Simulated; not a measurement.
# MnV2O6, r2SCAN +U: a self-consistent calculation at fixed positions

Program: an electronic-structure code (development build), plane waves with its own PAW datasets. The cell matches entry 2002874 of the Crystallography Open Database, at 0.971 times its volume per atom.

## Input

Lengths are in Å, energies in eV and positions fractional. Keys for the starting density, mixing and convergence are left out.

```yaml
crystal:
  lattice:
    - [4.59838349, 1.74995001, 0.0]
    - [4.59838349, -1.74995001, 0.0]
    - [2.57750062, 0.0, -6.17987296]
  atoms:
    - { symbol: Mn, position: [0.0, 0.0, 0.0], spin: -1.0 }
    - { symbol: V, position: [0.8094, 0.8094, 0.6476], spin: -0.05 }
    - { symbol: V, position: [0.1906, 0.1906, 0.3524], spin: -0.05 }
    - { symbol: O, position: [0.657, 0.657, 0.8841] }
    - { symbol: O, position: [0.343, 0.343, 0.1159] }
    - { symbol: O, position: [0.9656, 0.9656, 0.7116] }
    - { symbol: O, position: [0.0344, 0.0344, 0.2884] }
    - { symbol: O, position: [0.6939, 0.6939, 0.436] }
    - { symbol: O, position: [0.3061, 0.3061, 0.564] }
kpoints:
  mp_grid: { grid: [6, 6, 3], shift: [0.5, 0.5, 0.0] }
magnetization:
  spin_polarized: true
scf:
  occupations: { method: fermi_dirac }
hamiltonian:
  pseudopotentials: { kind: paw }
  xc: r2scan
  hubbard:
    projectors: all-electron-ortho-atomic
    sites: [{ species: Mn, l: d, u_eff: 2.49 }]
basis:
  ecutwfc: 500
```

## Result

- Free energy: -13155.6321 eV per cell, -1461.7369 eV per atom (its zero depends on the PAW datasets)
- Valence electrons: 77
- Spin: collinear
- Total spin moment of the cell: about -5.0 μB

Electrons near each atom are the smooth valence density's integral over a sphere (radii in Å: Mn 1.40, V 1.40, O 0.95). The spheres may overlap, only waves up to 11 Å⁻¹ are summed, and the values aren't ionic charges. The spin moments are the program's own, from other spheres that don't overlap.

| Atom | Electrons | Spin moment, μB |
|---|---|---|
| Mn 1 | 14.06 | -4.13 |
| V 2 | 14.60 | -0.11 |
| V 3 | 14.60 | -0.11 |
| O 4 | 5.78 | 0.01 |
| O 5 | 5.78 | 0.01 |
| O 6 | 5.79 | 0.01 |
| O 7 | 5.79 | 0.01 |
| O 8 | 5.83 | 0.00 |
| O 9 | 5.83 | 0.00 |

Eigenvalues of the Hubbard occupation matrices (spin up; spin down):

- Mn 1 3d: 0.02 0.03 0.03 0.07 0.10; 0.95 0.96 0.99 0.99 0.99

Long-wave Fourier components of the smooth valence density, as its integral over the cell times exp(-iG·r), in electrons:

| h k l | d, Å | Re | Im |
|---|---|---|---|
| 0 0 1 | 6.180 | -4.83 | 0.00 |
| 1 1 1 | 4.371 | 11.5 | 0.00 |
| 1 1 0 | 4.244 | -5.03 | 0.00 |
| 0 1 0 | 3.236 | 17.6 | 0.00 |
| 1 0 0 | 3.236 | 17.6 | 0.00 |
| 1 1 2 | 3.138 | 26.7 | 0.00 |
| 0 0 2 | 3.090 | 4.98 | 0.00 |
| 0 1 1 | 3.057 | -12.0 | 0.00 |
| 1 0 1 | 3.057 | -12.0 | 0.00 |
| 1 1 -1 | 3.001 | 28.4 | 0.00 |
| 0 1 -1 | 2.708 | 18.3 | 0.00 |
| 1 0 -1 | 2.708 | 18.3 | 0.00 |
| 0 1 2 | 2.419 | 0.26 | 0.00 |
| 1 0 2 | 2.419 | 0.26 | 0.00 |

This state isn't known to be the ground state.
